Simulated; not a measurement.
# Fe4Si2, PBE: a self-consistent calculation at fixed positions

Program: an electronic-structure code (development build), plane waves with its own PAW datasets. The cell is strained, with displaced atoms. It was generated, and needn't be a real material.

## Input

Lengths are in Å, energies in eV and positions fractional. Keys for the starting density, mixing and convergence are left out.

```yaml
crystal:
  lattice:
    - [2.03351, 3.5179, -0.001208]
    - [-1.991816, 3.493828, -0.020291]
    - [0.023948, -0.015577, 5.063223]
  atoms:
    - { symbol: Fe, position: [0.002794, 0.001423, 0.986002] }
    - { symbol: Fe, position: [0.034588, 0.956291, 0.525088] }
    - { symbol: Fe, position: [0.328258, 0.314644, 0.783492] }
    - { symbol: Fe, position: [0.651843, 0.712704, 0.226109] }
    - { symbol: Si, position: [0.317818, 0.339568, 0.263556] }
    - { symbol: Si, position: [0.647335, 0.675143, 0.750357] }
kpoints:
  mp_grid: { grid: [5, 5, 4], shift: [0.5, 0.0, 0.0] }
magnetization:
  spin_polarized: false
scf:
  occupations: { method: fermi_dirac, width: 0.0122 }
  lower_state_search: "off"
hamiltonian:
  pseudopotentials: { kind: paw }
  xc: pbe
basis:
  ecutwfc: 420
```

## Result

- Free energy: -19193.6491 eV per cell, -3198.9415 eV per atom (its zero depends on the PAW datasets)
- Energy extrapolated to zero smearing: -19193.6449 eV per cell
- Valence electrons: 72
- k-points at the start of the run: 51
- Spin: not polarised

Electrons near each atom are the smooth valence density's integral over a sphere (radii in Å: Fe 1.40, Si 1.40). The spheres may overlap, only waves up to 11 Å⁻¹ are summed, and the values aren't ionic charges.

| Atom | Electrons |
|---|---|
| Fe 1 | 15.99 |
| Fe 2 | 15.92 |
| Fe 3 | 16.23 |
| Fe 4 | 16.15 |
| Si 5 | 3.78 |
| Si 6 | 3.87 |

Long-wave Fourier components of the smooth valence density, as its integral over the cell times exp(-iG·r), in electrons:

| h k l | d, Å | Re | Im |
|---|---|---|---|
| 0 0 1 | 5.063 | 4.95 | 3.30 |
| 1 0 0 | 3.509 | 9.87 | -3.94 |
| 1 1 0 | 3.506 | 7.29 | 0.66 |
| 0 1 0 | 3.473 | 15.0 | 4.01 |
| 1 0 1 | 2.891 | 15.8 | 5.37 |
| 1 1 -1 | 2.891 | 12.9 | -3.81 |
| 0 1 -1 | 2.879 | -19.5 | -4.57 |
| 1 0 -1 | 2.877 | -19.2 | -2.18 |
| 1 1 1 | 2.874 | -17.7 | 2.92 |
| 0 1 1 | 2.849 | 17.9 | -2.56 |
| 0 0 2 | 2.531 | -0.57 | -0.13 |
| 1 1 -2 | 2.058 | 31.5 | 1.97 |
| 1 0 2 | 2.058 | 29.6 | -2.99 |
| 0 1 -2 | 2.057 | 14.9 | 3.23 |

This state isn't known to be the ground state.
